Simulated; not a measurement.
# Mn2Br6Cs2, r2SCAN with spin-orbit coupling: a self-consistent calculation at fixed positions

Program: an electronic-structure code (development build), plane waves with its own PAW datasets. The cell is a known structure type with other elements put in, then strained and with its atoms displaced. It was generated, and needn't be a real material.

## Input

Lengths are in Å, energies in eV and positions fractional. Keys for the starting density, mixing and convergence are left out.

```yaml
crystal:
  lattice:
    - [3.696434, 6.403806, 0.002638]
    - [-3.695161, 6.40307, -0.00242]
    - [0.004248, 0.000106, 6.209244]
  atoms:
    - { symbol: Mn, position: [0.004359, 0.997893, 0.993122] }
    - { symbol: Mn, position: [0.003376, 0.998953, 0.502672] }
    - { symbol: Br, position: [0.172825, 0.156666, 0.247282] }
    - { symbol: Br, position: [0.830874, 0.331491, 0.73832] }
    - { symbol: Br, position: [0.686084, 0.161474, 0.246061] }
    - { symbol: Br, position: [0.835954, 0.834272, 0.755418] }
    - { symbol: Br, position: [0.168049, 0.669822, 0.240817] }
    - { symbol: Br, position: [0.344818, 0.82878, 0.751564] }
    - { symbol: Cs, position: [0.341559, 0.332439, 0.752511] }
    - { symbol: Cs, position: [0.661228, 0.662322, 0.259561] }
kpoints:
  mp_grid: { grid: [3, 3, 3], shift: [0.0, 0.0, 0.0] }
magnetization:
  noncollinear: true
  spin_orbit: true
scf:
  occupations: { method: fermi_dirac }
hamiltonian:
  pseudopotentials: { kind: paw_fr }
  xc: r2scan
basis:
  ecutwfc: 500
```

## Result

- Free energy: -35897.9989 eV per cell, -3589.7999 eV per atom (its zero depends on the PAW datasets)
- Energy extrapolated to zero smearing: -35897.8742 eV per cell
- Valence electrons: 90
- k-points at the start of the run: 14
- Spin: spinor wavefunctions, with every site's spin moment under 0.01 μB

Electrons near each atom are the smooth valence density's integral over a sphere (radii in Å: Mn 1.40, Br 1.40, Cs 1.40). The spheres may overlap, only waves up to 11 Å⁻¹ are summed, and the values aren't ionic charges.

| Atom | Electrons |
|---|---|
| Mn 1 | 14.14 |
| Mn 2 | 14.12 |
| Br 3 | 6.13 |
| Br 4 | 6.13 |
| Br 5 | 6.14 |
| Br 6 | 6.13 |
| Br 7 | 6.13 |
| Br 8 | 6.12 |
| Cs 9 | 6.68 |
| Cs 10 | 6.68 |

Long-wave Fourier components of the smooth valence density, as the integral over the cell of the density times exp(-iG·r), in electrons:

| h k l | d, Å | Re | Im |
|---|---|---|---|
| 1 1 0 | 6.403 | 27.6 | -0.86 |
| 1 0 0 | 6.402 | 25.7 | -0.20 |
| 0 1 0 | 6.401 | 26.6 | 0.55 |
| 0 0 1 | 6.209 | 0.10 | 0.82 |
| 1 0 1 | 4.460 | 0.77 | -0.77 |
| 0 1 -1 | 4.460 | -0.69 | -0.09 |
| 1 1 1 | 4.458 | -1.50 | 1.15 |
| 1 1 -1 | 4.458 | 1.55 | 0.89 |
| 1 0 -1 | 4.455 | -0.52 | -0.88 |
| 0 1 1 | 4.454 | 1.41 | 0.69 |
| 2 1 0 | 3.697 | 23.5 | 0.63 |
| 1 2 0 | 3.696 | 23.4 | -0.37 |
| 1 -1 0 | 3.696 | 23.4 | -0.47 |
| 2 2 0 | 3.202 | 8.20 | -0.29 |

A later search on this cell and these settings reached a state 636 meV per atom lower, so the state above isn't the ground state.
